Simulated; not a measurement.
# I4GeAg, PBE: a self-consistent calculation at fixed positions

Program: an electronic-structure code (development build), plane waves with its own PAW datasets. The cell is a known structure type with other elements put in, at an estimated volume. It was generated, and needn't be a real material.

## Input

Lengths are in Å, energies in eV and positions fractional. Keys for the starting density, mixing and convergence are left out.

```yaml
crystal:
  lattice:
    - [0.0, 6.16558, 0.0]
    - [6.16558, 0.0, 0.0]
    - [3.08279, 3.08279, -5.788854]
  atoms:
    - { symbol: I, position: [0.63705, 0.62495, 0.24778] }
    - { symbol: I, position: [0.37505, 0.88483, 0.75222] }
    - { symbol: I, position: [0.11517, 0.12727, 0.24778] }
    - { symbol: I, position: [0.87273, 0.36295, 0.75222] }
    - { symbol: Ge, position: [0.75, 0.25, 0.5] }
    - { symbol: Ag, position: [0.5, 0.5, 0.0] }
kpoints:
  mp_grid: { grid: [4, 4, 3], shift: [0.5, 0.5, 0.0] }
magnetization:
  spin_polarized: false
scf:
  occupations: { method: cold, width: 0.082 }
  lower_state_search: "off"
hamiltonian:
  pseudopotentials: { kind: paw }
  xc: pbe
basis:
  ecutwfc: 420
```

## Result

- Free energy: -41937.6845 eV per cell, -6989.6141 eV per atom (its zero depends on the PAW datasets)
- Energy extrapolated to zero smearing: -41937.6857 eV per cell
- Valence electrons: 101
- k-points at the start of the run: 24
- Spin: not polarised

Electrons near each atom are the smooth valence density's integral over a sphere (radii in Å: I 1.40, Ge 1.40, Ag 1.40). The spheres may overlap, only waves up to 11 Å⁻¹ are summed, and the values aren't ionic charges.

| Atom | Electrons |
|---|---|
| I 1 | 15.15 |
| I 2 | 15.15 |
| I 3 | 15.15 |
| I 4 | 15.15 |
| Ge 5 | 12.93 |
| Ag 6 | 18.21 |

Long-wave Fourier components of the smooth valence density, as its integral over the cell times exp(-iG·r), in electrons:

| h k l | d, Å | Re | Im |
|---|---|---|---|
| 0 0 1 | 5.789 | 5.30 | 0.00 |
| 0 1 0 | 5.442 | -15.3 | -13.6 |
| 0 1 1 | 5.442 | -15.3 | 13.6 |
| 1 0 0 | 5.442 | -15.3 | 13.6 |
| 1 0 1 | 5.442 | -15.3 | -13.6 |
| 1 1 1 | 4.360 | 4.13 | 0.00 |
| 1 -1 0 | 4.360 | 4.13 | 0.00 |
| 1 1 0 | 3.483 | 24.3 | -45.3 |
| 1 1 2 | 3.483 | 24.3 | 45.3 |
| 1 -1 1 | 3.483 | 24.3 | -45.3 |
| 1 -1 -1 | 3.483 | 24.3 | 45.3 |
| 0 1 2 | 3.271 | -14.2 | -8.71 |
| 0 1 -1 | 3.271 | -14.2 | 8.71 |
| 1 0 2 | 3.271 | -14.2 | 8.71 |

This state isn't known to be the ground state.
